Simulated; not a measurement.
# Ca2P2Yb, LC-ωPBE: a self-consistent calculation at fixed positions

Program: an electronic-structure code (development build), plane waves with its own PAW datasets. The cell is a known structure type with other elements put in, then strained and with its atoms displaced. It was generated, and needn't be a real material.

## Input

Lengths are in Å, energies in eV and positions fractional. Keys for the starting density, mixing and convergence are left out.

```yaml
crystal:
  lattice:
    - [2.185456, 3.885942, -0.050954]
    - [-2.169637, 3.876809, -0.013809]
    - [-0.062084, -0.062494, 6.955507]
  atoms:
    - { symbol: Ca, position: [0.319714, 0.344214, 0.643576] }
    - { symbol: Ca, position: [0.642106, 0.682882, 0.368808] }
    - { symbol: P, position: [0.297895, 0.304573, 0.24296] }
    - { symbol: P, position: [0.6749, 0.65902, 0.748434] }
    - { symbol: Yb, position: [0.019777, 0.015434, 0.998689] }
kpoints:
  mp_grid: { grid: [3, 3, 2], shift: [0, 0, 0] }
magnetization:
  spin_polarized: false
scf:
  occupations: { method: cold, width: 0.043 }
hamiltonian:
  pseudopotentials: { kind: paw }
  xc: lc_wpbe
basis:
  ecutwfc: 420
```

## Result

The hybrid ran on the mesh above. Its free energy and density were then corrected to a 5×5×3 mesh, by adding the change that a PBE run showed between the two meshes.

- Free energy: -18942.7648 eV per cell, -3788.5530 eV per atom (its zero depends on the PAW datasets)
- Valence electrons: 54
- k-points at the start of the run: 10
- Spin: not polarised

Electrons near each atom are the smooth valence density's integral over a sphere (radii in Å: Ca 1.40, P 1.39, Yb 1.40). The spheres may overlap, only waves up to 11 Å⁻¹ are summed, and the values aren't ionic charges.

| Atom | Electrons |
|---|---|
| Ca 1 | 8.64 |
| Ca 2 | 8.67 |
| P 3 | 4.74 |
| P 4 | 4.77 |
| Yb 5 | 22.05 |

Long-wave Fourier components of the smooth valence density, as its integral over the cell times exp(-iG·r), in electrons:

| h k l | d, Å | Re | Im |
|---|---|---|---|
| 0 0 1 | 6.954 | 10.9 | 0.61 |
| 1 1 0 | 3.881 | 7.82 | -5.18 |
| 1 0 0 | 3.804 | 9.29 | -3.32 |
| 0 1 0 | 3.791 | 9.54 | -1.55 |
| 0 0 2 | 3.477 | 10.8 | 0.15 |
| 1 1 -1 | 3.414 | 25.7 | -3.79 |
| 1 0 -1 | 3.371 | 18.4 | -2.65 |
| 1 1 1 | 3.364 | 16.4 | -2.83 |
| 0 1 1 | 3.338 | 25.1 | -3.64 |
| 0 1 -1 | 3.319 | 17.4 | -1.21 |
| 1 0 1 | 3.305 | 24.9 | -1.55 |
| 1 1 -2 | 2.612 | 8.57 | -4.23 |
| 1 0 -2 | 2.597 | 24.7 | -0.31 |
| 0 1 2 | 2.571 | 8.33 | 0.20 |

This state isn't known to be the ground state.
